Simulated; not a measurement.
# KF6RhRb2, r2SCAN: a self-consistent calculation at fixed positions

Program: an electronic-structure code (development build), plane waves with its own PAW datasets. The cell is strained, with displaced atoms. It was generated, and needn't be a real material.

## Input

Lengths are in Å, energies in eV and positions fractional. Keys for the starting density, mixing and convergence are left out.

```yaml
crystal:
  lattice:
    - [0.085307, 4.470683, 4.349236]
    - [4.423754, -0.003464, 4.438008]
    - [4.248119, 4.383819, 0.172171]
  atoms:
    - { symbol: K, position: [0.49438, 0.494249, 0.49671] }
    - { symbol: F, position: [0.750078, 0.211719, 0.222192] }
    - { symbol: F, position: [0.216287, 0.750734, 0.228262] }
    - { symbol: F, position: [0.188387, 0.765819, 0.796562] }
    - { symbol: F, position: [0.756383, 0.241104, 0.773887] }
    - { symbol: F, position: [0.220422, 0.208829, 0.793851] }
    - { symbol: F, position: [0.770755, 0.79987, 0.217604] }
    - { symbol: Rh, position: [0.98847, 0.002704, 0.027976] }
    - { symbol: Rb, position: [0.259159, 0.235126, 0.272948] }
    - { symbol: Rb, position: [0.781636, 0.711187, 0.753133] }
kpoints:
  mp_grid: { grid: [4, 4, 4], shift: [0.0, 0.0, 0.0] }
magnetization:
  spin_polarized: false
scf:
  occupations: { method: fermi_dirac, width: 0.0118 }
  lower_state_search: "off"
hamiltonian:
  pseudopotentials: { kind: paw }
  xc: r2scan
basis:
  ecutwfc: 500
```

## Result

- Free energy: -19379.4860 eV per cell, -1937.9486 eV per atom (its zero depends on the PAW datasets)
- Energy extrapolated to zero smearing: -19379.4860 eV per cell
- Valence electrons: 86
- k-points at the start of the run: 36
- Spin: not polarised

Electrons near each atom are the smooth valence density's integral over a sphere (radii in Å: K 1.40, F 0.96, Rh 1.40, Rb 1.40). The spheres may overlap, only waves up to 11 Å⁻¹ are summed, and the values aren't ionic charges.

| Atom | Electrons |
|---|---|
| K 1 | 7.98 |
| F 2 | 6.89 |
| F 3 | 6.77 |
| F 4 | 6.74 |
| F 5 | 6.71 |
| F 6 | 6.80 |
| F 7 | 6.83 |
| Rh 8 | 17.50 |
| Rb 9 | 7.46 |
| Rb 10 | 7.46 |

Long-wave Fourier components of the smooth valence density, as its integral over the cell times exp(-iG·r), in electrons:

| h k l | d, Å | Re | Im |
|---|---|---|---|
| 0 1 0 | 5.118 | 12.3 | -0.58 |
| 1 1 1 | 5.112 | 16.2 | -1.47 |
| 1 0 0 | 4.973 | 13.9 | 1.28 |
| 0 0 1 | 4.844 | 13.8 | -2.65 |
| 1 0 1 | 4.428 | 21.1 | 2.15 |
| 1 1 0 | 4.301 | 21.1 | 5.41 |
| 0 1 1 | 4.287 | 21.3 | -3.83 |
| 1 2 1 | 3.133 | 15.5 | -0.52 |
| 2 1 1 | 3.116 | 14.2 | 1.12 |
| 1 -1 0 | 3.114 | 13.9 | -2.93 |
| 0 1 -1 | 3.055 | 14.3 | 4.87 |
| 1 1 2 | 3.047 | 14.5 | -6.85 |
| 1 0 -1 | 2.948 | 14.3 | 0.09 |
| 1 -1 1 | 2.671 | 7.57 | -1.16 |

This state isn't known to be the ground state.
